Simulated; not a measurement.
# Mn2Ce, PBE0: a self-consistent calculation at fixed positions

Program: an electronic-structure code (development build), plane waves with its own PAW datasets. The cell is a known structure type with other elements put in, at an estimated volume. It was generated, and needn't be a real material.

## Input

Lengths are in Å, energies in eV and positions fractional. Keys for the starting density, mixing and convergence are left out.

```yaml
crystal:
  lattice:
    - [0.0, 0.0, 4.0752717]
    - [3.11398066, 0.0, 0.0]
    - [1.55698983, 4.51451895, -2.03763536]
  atoms:
    - { symbol: Mn, position: [0.339, 0.661, 0.678], spin: 4.5 }
    - { symbol: Mn, position: [0.661, 0.339, 0.322], spin: 4.5 }
    - { symbol: Ce, position: [0.0, 0.0, 0.0], spin: 1.0 }
kpoints:
  mp_grid: { grid: [3, 4, 2], shift: [0, 0, 0] }
magnetization:
  spin_polarized: true
scf:
  occupations: { method: fermi_dirac }
  lower_state_search: full
hamiltonian:
  pseudopotentials: { kind: paw }
  xc: pbe0
basis:
  ecutwfc: 420
```

## Result

The hybrid ran on the mesh above. Its free energy and density were then corrected to a 5×6×4 mesh, by adding the change that a PBE run showed between the two meshes.

- Free energy: -14373.0742 eV per cell, -4791.0247 eV per atom (its zero depends on the PAW datasets)
- Valence electrons: 42
- Spin: collinear
- Total spin moment of the cell: about 6.6 μB

Electrons near each atom are the smooth valence density's integral over a sphere (radii in Å: Mn 1.40, Ce 1.40). The spheres may overlap, only waves up to 11 Å⁻¹ are summed, and the values aren't ionic charges. The spin moments are the program's own, from other spheres that don't overlap.

| Atom | Electrons | Spin moment, μB |
|---|---|---|
| Mn 1 | 14.18 | 4.13 |
| Mn 2 | 14.18 | 4.13 |
| Ce 3 | 9.67 | -1.28 |

Long-wave Fourier components of the smooth valence density, as its integral over the cell times exp(-iG·r), in electrons:

| h k l | d, Å | Re | Im |
|---|---|---|---|
| 0 0 1 | 4.514 | -3.26 | 0.00 |
| 1 0 0 | 3.714 | -6.08 | 0.00 |
| 1 0 -1 | 3.714 | -6.08 | 0.00 |
| 0 1 0 | 2.944 | -6.42 | 0.00 |
| 0 1 1 | 2.944 | -6.43 | 0.00 |
| 1 1 0 | 2.474 | 21.0 | 0.00 |
| 1 -1 -1 | 2.474 | 21.0 | 0.00 |
| 1 0 1 | 2.421 | 20.5 | 0.00 |
| 1 0 -2 | 2.421 | 20.5 | 0.00 |
| 0 0 2 | 2.257 | -8.00 | 0.00 |
| 1 1 1 | 2.170 | -4.96 | 0.00 |
| 1 1 -1 | 2.170 | -4.96 | 0.00 |
| 1 -1 0 | 2.170 | -4.98 | 0.00 |
| 1 -1 -2 | 2.170 | -5.00 | 0.00 |

This state isn't known to be the ground state. A hybrid can settle in a wrong state on a partly filled d or f shell, so these values are doubtful.
